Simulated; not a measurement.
# Cl12Hf2Fe, r2SCAN: a self-consistent calculation at fixed positions

Program: an electronic-structure code (development build), plane waves with its own PAW datasets. The cell is a crystal's, with a point defect. It was generated, and needn't be a real material.

## Input

Lengths are in Å, energies in eV and positions fractional. Keys for the starting density, mixing and convergence are left out.

```yaml
crystal:
  lattice:
    - [3.113187, 5.525016, 0.0928]
    - [-3.18034, 5.563787, -0.059265]
    - [0.285492, 0.03635, 11.810298]
  atoms:
    - { symbol: Cl, position: [0.353837, 0.982443, 0.648312] }
    - { symbol: Cl, position: [0.708749, 0.338653, 0.632695] }
    - { symbol: Cl, position: [0.995867, 0.662551, 0.620124] }
    - { symbol: Cl, position: [0.662428, 0.008022, 0.869802] }
    - { symbol: Cl, position: [0.002432, 0.315091, 0.884416] }
    - { symbol: Cl, position: [0.343392, 0.694785, 0.87204] }
    - { symbol: Cl, position: [0.653726, 0.031499, 0.372198] }
    - { symbol: Cl, position: [0.302415, 0.666324, 0.365501] }
    - { symbol: Cl, position: [0.04745, 0.273841, 0.385827] }
    - { symbol: Cl, position: [0.366903, 0.012892, 0.124412] }
    - { symbol: Cl, position: [0.032905, 0.665018, 0.13365] }
    - { symbol: Cl, position: [0.631076, 0.330017, 0.1244] }
    - { symbol: Hf, position: [0.649772, 0.709334, 0.768387] }
    - { symbol: Hf, position: [0.334456, 0.33691, 0.216613] }
    - { symbol: Fe, position: [0.00227, 0.987087, 0.240676] }
kpoints:
  mp_grid: { grid: [4, 4, 2], shift: [0.5, 0.5, 0.0] }
magnetization:
  spin_polarized: false
scf:
  occupations: { method: fermi_dirac }
  lower_state_search: "off"
hamiltonian:
  pseudopotentials: { kind: paw }
  xc: r2scan
basis:
  ecutwfc: 500
```

## Result

- Free energy: -48972.4782 eV per cell, -3264.8319 eV per atom (its zero depends on the PAW datasets)
- Energy extrapolated to zero smearing: -48972.2332 eV per cell
- Valence electrons: 152
- k-points at the start of the run: 16
- Spin: not polarised

Electrons near each atom are the smooth valence density's integral over a sphere (radii in Å: Cl 1.28, Hf 1.40, Fe 1.40). The spheres may overlap, only waves up to 11 Å⁻¹ are summed, and the values aren't ionic charges.

| Atom | Electrons |
|---|---|
| Cl 1 | 6.19 |
| Cl 2 | 6.03 |
| Cl 3 | 6.05 |
| Cl 4 | 6.28 |
| Cl 5 | 6.08 |
| Cl 6 | 6.26 |
| Cl 7 | 6.12 |
| Cl 8 | 6.16 |
| Cl 9 | 6.11 |
| Cl 10 | 6.32 |
| Cl 11 | 6.37 |
| Cl 12 | 6.42 |
| Hf 13 | 23.97 |
| Hf 14 | 24.30 |
| Fe 15 | 15.05 |

Long-wave Fourier components of the smooth valence density, as its integral over the cell times exp(-iG·r), in electrons:

| h k l | d, Å | Re | Im |
|---|---|---|---|
| 0 0 1 | 11.800 | 9.56 | -14.4 |
| 0 0 2 | 5.900 | -59.6 | -5.15 |
| 1 1 0 | 5.544 | -10.5 | 4.05 |
| 0 1 0 | 5.499 | -0.12 | 1.80 |
| 1 0 0 | 5.441 | -11.8 | -3.88 |
| 0 1 -1 | 5.061 | 37.7 | 6.46 |
| 1 1 1 | 5.030 | 39.3 | -15.3 |
| 1 0 1 | 5.027 | -45.4 | -17.2 |
| 1 1 -1 | 5.005 | -45.1 | 20.3 |
| 0 1 1 | 4.911 | -40.8 | -9.04 |
| 1 0 -1 | 4.858 | 32.5 | 12.5 |
| 0 1 -2 | 4.103 | 10.0 | -11.0 |
| 1 0 2 | 4.093 | 1.70 | 2.11 |
| 1 1 2 | 4.053 | 20.0 | -1.14 |

This state isn't known to be the ground state.
